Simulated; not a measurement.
# Bi2La2Tl2Se6, a composed functional: a self-consistent calculation at fixed positions

Program: an electronic-structure code (development build), plane waves with its own PAW datasets. The cell is a known structure type with other elements put in, at an estimated volume. It was generated, and needn't be a real material.

## Input

Lengths are in Å, energies in eV and positions fractional. Keys for the starting density, mixing and convergence are left out.

```yaml
crystal:
  lattice:
    - [4.295671, 0.0, 0.0]
    - [2.147835, -7.677137, 0.0]
    - [0.0, 0.0, -11.134262]
  atoms:
    - { symbol: Bi, position: [0.45581, 0.08838, 0.75] }
    - { symbol: Bi, position: [0.54419, 0.91162, 0.25] }
    - { symbol: La, position: [0.0, 0.0, 0.0] }
    - { symbol: La, position: [0.0, 0.0, 0.5] }
    - { symbol: Tl, position: [0.74254, 0.51492, 0.75] }
    - { symbol: Tl, position: [0.25746, 0.48508, 0.25] }
    - { symbol: Se, position: [0.37349, 0.25302, 0.9474] }
    - { symbol: Se, position: [0.62651, 0.74698, 0.4474] }
    - { symbol: Se, position: [0.62651, 0.74698, 0.0526] }
    - { symbol: Se, position: [0.37349, 0.25302, 0.5526] }
    - { symbol: Se, position: [0.06187, 0.87626, 0.75] }
    - { symbol: Se, position: [0.93813, 0.12374, 0.25] }
kpoints:
  mp_grid: { grid: [4, 3, 2], shift: [0.0, 0.5, 0.5] }
magnetization:
  spin_polarized: false
scf:
  occupations: { method: fermi_dirac }
  lower_state_search: "off"
hamiltonian:
  pseudopotentials: { kind: paw }
  xc: { exchange: { b88: 0.77, pbe: 0.23 }, correlation: lyp }
basis:
  ecutwfc: 420
```

## Result

- Free energy: -93153.0008 eV per cell, -7762.7501 eV per atom (its zero depends on the PAW datasets)
- Energy extrapolated to zero smearing: -93152.8951 eV per cell
- Valence electrons: 174
- k-points at the start of the run: 7
- Spin: not polarised

Electrons near each atom are the smooth valence density's integral over a sphere (radii in Å: Bi 1.40, La 1.40, Tl 1.40, Se 1.40). The spheres may overlap, only waves up to 11 Å⁻¹ are summed, and the values aren't ionic charges.

| Atom | Electrons |
|---|---|
| Bi 1 | 13.08 |
| Bi 2 | 13.08 |
| La 3 | 8.27 |
| La 4 | 8.27 |
| Tl 5 | 11.14 |
| Tl 6 | 11.14 |
| Se 7 | 15.15 |
| Se 8 | 15.15 |
| Se 9 | 15.15 |
| Se 10 | 15.15 |
| Se 11 | 15.19 |
| Se 12 | 15.19 |

Long-wave Fourier components of the smooth valence density, as its integral over the cell times exp(-iG·r), in electrons:

| h k l | d, Å | Re | Im |
|---|---|---|---|
| 0 1 0 | 7.677 | 37.9 | 0.00 |
| 0 1 1 | 6.320 | 9.70 | 0.00 |
| 0 1 -1 | 6.320 | -9.70 | 0.00 |
| 0 0 2 | 5.567 | -12.8 | 0.00 |
| 0 1 2 | 4.507 | -6.04 | 0.00 |
| 0 1 -2 | 4.507 | -6.04 | 0.00 |
| 1 1 0 | 4.137 | -20.8 | 0.00 |
| 1 0 0 | 4.137 | -20.8 | 0.00 |
| 1 1 1 | 3.878 | -9.37 | 0.00 |
| 1 1 -1 | 3.878 | 9.37 | 0.00 |
| 1 0 1 | 3.878 | 9.37 | 0.00 |
| 1 0 -1 | 3.878 | -9.37 | 0.00 |
| 0 2 0 | 3.839 | -12.8 | 0.00 |
| 0 2 1 | 3.629 | -5.08 | 0.00 |

This state isn't known to be the ground state.
